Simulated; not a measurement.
# Cl8Sn2Yb2, PBE +U: a self-consistent calculation at fixed positions

Program: an electronic-structure code (development build), plane waves with its own PAW datasets. The cell is a known structure type with other elements put in, at an estimated volume. It was generated, and needn't be a real material.

## Input

Lengths are in Å, energies in eV and positions fractional. Keys for the starting density, mixing and convergence are left out.

```yaml
crystal:
  lattice:
    - [4.0927914, 4.0927914, 8.18558279]
    - [8.18558279, 4.0927914, 4.0927914]
    - [4.0927914, 8.18558279, 4.0927914]
  atoms:
    - { symbol: Cl, position: [0.3127, 0.3127, 0.3127] }
    - { symbol: Cl, position: [0.8127, 0.8127, 0.8127] }
    - { symbol: Cl, position: [0.0619, 0.5635, 0.0619] }
    - { symbol: Cl, position: [0.5619, 0.0635, 0.5619] }
    - { symbol: Cl, position: [0.0635, 0.5619, 0.5619] }
    - { symbol: Cl, position: [0.5635, 0.0619, 0.0619] }
    - { symbol: Cl, position: [0.0619, 0.0619, 0.5635] }
    - { symbol: Cl, position: [0.5619, 0.5619, 0.0635] }
    - { symbol: Sn, position: [0.0, 0.0, 0.0] }
    - { symbol: Sn, position: [0.5, 0.5, 0.5] }
    - { symbol: Yb, position: [0.125, 0.125, 0.125], spin: 1.0 }
    - { symbol: Yb, position: [0.625, 0.625, 0.625], spin: 1.0 }
kpoints:
  mp_grid: { grid: [4, 4, 4], shift: [0.5, 0.5, 0.5] }
magnetization:
  spin_polarized: true
scf:
  occupations: { method: fermi_dirac }
hamiltonian:
  pseudopotentials: { kind: paw }
  xc: pbe
  hubbard:
    projectors: all-electron-ortho-atomic
    sites: [{ species: Yb, l: f, u: 4.52, j: 0.56 }]
basis:
  ecutwfc: 420
```

## Result

- Free energy: -48277.5005 eV per cell, -4023.1250 eV per atom (its zero depends on the PAW datasets)
- Energy extrapolated to zero smearing: -48277.3077 eV per cell
- Valence electrons: 132
- k-points at the start of the run: 10
- Spin: collinear, with every site's spin moment under 0.01 μB

Electrons near each atom are the smooth valence density's integral over a sphere (radii in Å: Cl 1.28, Sn 1.40, Yb 1.40). The spheres may overlap, only waves up to 11 Å⁻¹ are summed, and the values aren't ionic charges.

| Atom | Electrons |
|---|---|
| Cl 1 | 6.16 |
| Cl 2 | 6.16 |
| Cl 3 | 6.16 |
| Cl 4 | 6.16 |
| Cl 5 | 6.16 |
| Cl 6 | 6.16 |
| Cl 7 | 6.16 |
| Cl 8 | 6.16 |
| Sn 9 | 11.87 |
| Sn 10 | 11.87 |
| Yb 11 | 21.89 |
| Yb 12 | 21.89 |

Long-wave Fourier components of the smooth valence density, as its integral over the cell times exp(-iG·r), in electrons:

| h k l | d, Å | Re | Im |
|---|---|---|---|
| 2 2 2 | 4.726 | 6.25 | 24.5 |
| 0 1 1 | 4.726 | 6.25 | -24.5 |
| 1 0 1 | 4.726 | 6.25 | -24.5 |
| 1 1 0 | 4.726 | 6.25 | -24.5 |
| 1 1 2 | 4.093 | -18.2 | -0.01 |
| 2 1 1 | 4.093 | -18.2 | -0.01 |
| 1 2 1 | 4.093 | -18.2 | -0.01 |
| 3 2 3 | 2.894 | 47.9 | 0.00 |
| 2 3 3 | 2.894 | 47.9 | 0.00 |
| 3 3 2 | 2.894 | 47.9 | 0.00 |
| 1 0 -1 | 2.894 | 47.9 | 0.00 |
| 0 1 -1 | 2.894 | 47.9 | 0.00 |
| 1 -1 0 | 2.894 | 47.9 | 0.00 |
| 4 3 3 | 2.468 | 20.6 | -36.2 |

This state isn't known to be the ground state.
